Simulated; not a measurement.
# Gd2Pd2Y2O6, PBE: a self-consistent calculation at fixed positions

Program: an electronic-structure code (development build), plane waves with its own PAW datasets. The cell is disordered. It was generated, and needn't be a real material.

## Input

Lengths are in Å, energies in eV and positions fractional. Keys for the starting density, mixing and convergence are left out.

```yaml
crystal:
  lattice:
    - [4.989212, -0.567492, 0.204642]
    - [-0.432123, 5.741503, -0.719524]
    - [-0.44958, 0.165902, 6.532693]
  atoms:
    - { symbol: Gd, position: [0.057179, 0.77455, 0.463727] }
    - { symbol: Gd, position: [0.780855, 0.222073, 0.539092] }
    - { symbol: Pd, position: [0.982188, 0.517812, 0.930368] }
    - { symbol: Pd, position: [0.339874, 0.445761, 0.6237] }
    - { symbol: "Y", position: [0.49563, 0.992712, 0.945732] }
    - { symbol: "Y", position: [0.513827, 0.508015, 0.173624] }
    - { symbol: O, position: [0.486689, 0.909313, 0.301849] }
    - { symbol: O, position: [0.177983, 0.23313, 0.849217] }
    - { symbol: O, position: [0.029262, 0.415836, 0.22903] }
    - { symbol: O, position: [0.545231, 0.795779, 0.605836] }
    - { symbol: O, position: [0.676388, 0.663103, 0.790474] }
    - { symbol: O, position: [0.844603, 0.998764, 0.211603] }
kpoints:
  mp_grid: { grid: [4, 3, 3], shift: [0.5, 0.5, 0.0] }
magnetization:
  spin_polarized: false
scf:
  occupations: { method: fermi_dirac }
  lower_state_search: "off"
hamiltonian:
  pseudopotentials: { kind: paw }
  xc: pbe
basis:
  ecutwfc: 420
```

## Result

- Free energy: -43697.4336 eV per cell, -3641.4528 eV per atom (its zero depends on the PAW datasets)
- Energy extrapolated to zero smearing: -43696.5786 eV per cell
- Valence electrons: 130
- k-points at the start of the run: 18
- Spin: not polarised

Electrons near each atom are the smooth valence density's integral over a sphere (radii in Å: Gd 1.40, Pd 1.40, Y 1.40, O 0.95). The spheres may overlap, only waves up to 11 Å⁻¹ are summed, and the values aren't ionic charges.

| Atom | Electrons |
|---|---|
| Gd 1 | 15.90 |
| Gd 2 | 15.96 |
| Pd 3 | 17.46 |
| Pd 4 | 17.56 |
| Y 5 | 8.84 |
| Y 6 | 8.84 |
| O 7 | 5.56 |
| O 8 | 5.57 |
| O 9 | 5.55 |
| O 10 | 5.59 |
| O 11 | 5.60 |
| O 12 | 5.49 |

Long-wave Fourier components of the smooth valence density, as its integral over the cell times exp(-iG·r), in electrons:

| h k l | d, Å | Re | Im |
|---|---|---|---|
| 0 0 1 | 6.514 | -14.0 | 10.5 |
| 0 1 0 | 5.667 | -20.9 | 2.05 |
| 1 0 0 | 4.927 | 5.26 | 2.77 |
| 0 1 -1 | 4.507 | -12.6 | 11.2 |
| 1 -1 0 | 4.138 | -13.2 | 14.0 |
| 0 1 1 | 4.076 | -0.23 | -14.3 |
| 1 0 -1 | 4.026 | -3.60 | 4.67 |
| 1 0 1 | 3.840 | 7.08 | -3.55 |
| 1 -1 1 | 3.545 | -5.97 | 1.99 |
| 1 -1 -1 | 3.443 | -0.18 | -8.89 |
| 1 1 0 | 3.405 | -7.38 | 10.0 |
| 0 0 2 | 3.257 | 12.7 | -2.51 |
| 1 1 -1 | 3.142 | -31.9 | -5.90 |
| 0 1 -2 | 2.956 | 11.1 | -8.30 |

This state isn't known to be the ground state.
